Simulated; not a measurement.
# Fe2C2O6, a composed functional: a self-consistent calculation at fixed positions

Program: an electronic-structure code (development build), plane waves with its own PAW datasets. The cell is strained, with displaced atoms. It was generated, and needn't be a real material.

## Input

Lengths are in Å, energies in eV and positions fractional. Keys for the starting density, mixing and convergence are left out.

```yaml
crystal:
  lattice:
    - [4.377218, -0.000163, 0.008176]
    - [-2.188751, 3.850822, -0.008397]
    - [-2.180701, 1.278818, 4.283315]
  atoms:
    - { symbol: Fe, position: [0.017344, 0.994862, 0.006964] }
    - { symbol: Fe, position: [0.497341, 0.510539, 0.497116] }
    - { symbol: C, position: [0.260777, 0.747476, 0.749472] }
    - { symbol: C, position: [0.751898, 0.270069, 0.250736] }
    - { symbol: O, position: [0.53708, 0.786599, 0.741262] }
    - { symbol: O, position: [0.218028, 0.025207, 0.711523] }
    - { symbol: O, position: [0.964754, 0.45233, 0.764598] }
    - { symbol: O, position: [0.46218, 0.242907, 0.25482] }
    - { symbol: O, position: [0.758031, 0.958001, 0.256822] }
    - { symbol: O, position: [0.092783, 0.551009, 0.267075] }
kpoints:
  mp_grid: { grid: [3, 3, 3], shift: [0, 0, 0] }
magnetization:
  spin_polarized: false
scf:
  occupations: { method: fermi_dirac, width: 0.0275 }
hamiltonian:
  pseudopotentials: { kind: paw }
  xc: { exchange: pbe, correlation: pbe, exx: { coeff: 0.187 } }
basis:
  ecutwfc: 420
```

## Result

The hybrid ran on the mesh above. Its free energy and density were then corrected to a 5×5×4 mesh, by adding the change that a PBE run showed between the two meshes.

- Free energy: -12858.2221 eV per cell, -1285.8222 eV per atom (its zero depends on the PAW datasets)
- Valence electrons: 76
- k-points at the start of the run: 14
- Spin: not polarised

Electrons near each atom are the smooth valence density's integral over a sphere (radii in Å: Fe 1.40, C 1.06, O 0.95). The spheres may overlap, only waves up to 11 Å⁻¹ are summed, and the values aren't ionic charges.

| Atom | Electrons |
|---|---|
| Fe 1 | 17.00 |
| Fe 2 | 17.44 |
| C 3 | 6.65 |
| C 4 | 5.57 |
| O 5 | 6.30 |
| O 6 | 6.15 |
| O 7 | 6.06 |
| O 8 | 6.17 |
| O 9 | 5.98 |
| O 10 | 6.06 |

Long-wave Fourier components of the smooth valence density, as its integral over the cell times exp(-iG·r), in electrons:

| h k l | d, Å | Re | Im |
|---|---|---|---|
| 0 0 1 | 4.289 | -2.01 | -0.90 |
| 0 1 0 | 3.691 | 1.28 | 1.77 |
| 1 0 0 | 3.651 | 0.43 | -3.13 |
| 1 -1 -1 | 3.645 | -0.37 | -0.40 |
| 0 1 1 | 3.301 | 13.9 | 0.04 |
| 1 -1 0 | 3.282 | 14.2 | 0.99 |
| 1 0 -1 | 3.272 | 16.3 | -0.71 |
| 0 1 -1 | 2.471 | 25.9 | -1.13 |
| 1 0 1 | 2.459 | 26.0 | 0.77 |
| 1 -1 -2 | 2.451 | 29.0 | 0.16 |
| 1 -2 -1 | 2.215 | 13.1 | 1.07 |
| 1 1 0 | 2.214 | 12.9 | -0.31 |
| 2 -1 -1 | 2.189 | 9.14 | -0.92 |
| 0 0 2 | 2.144 | -3.91 | -0.59 |

This state isn't known to be the ground state.
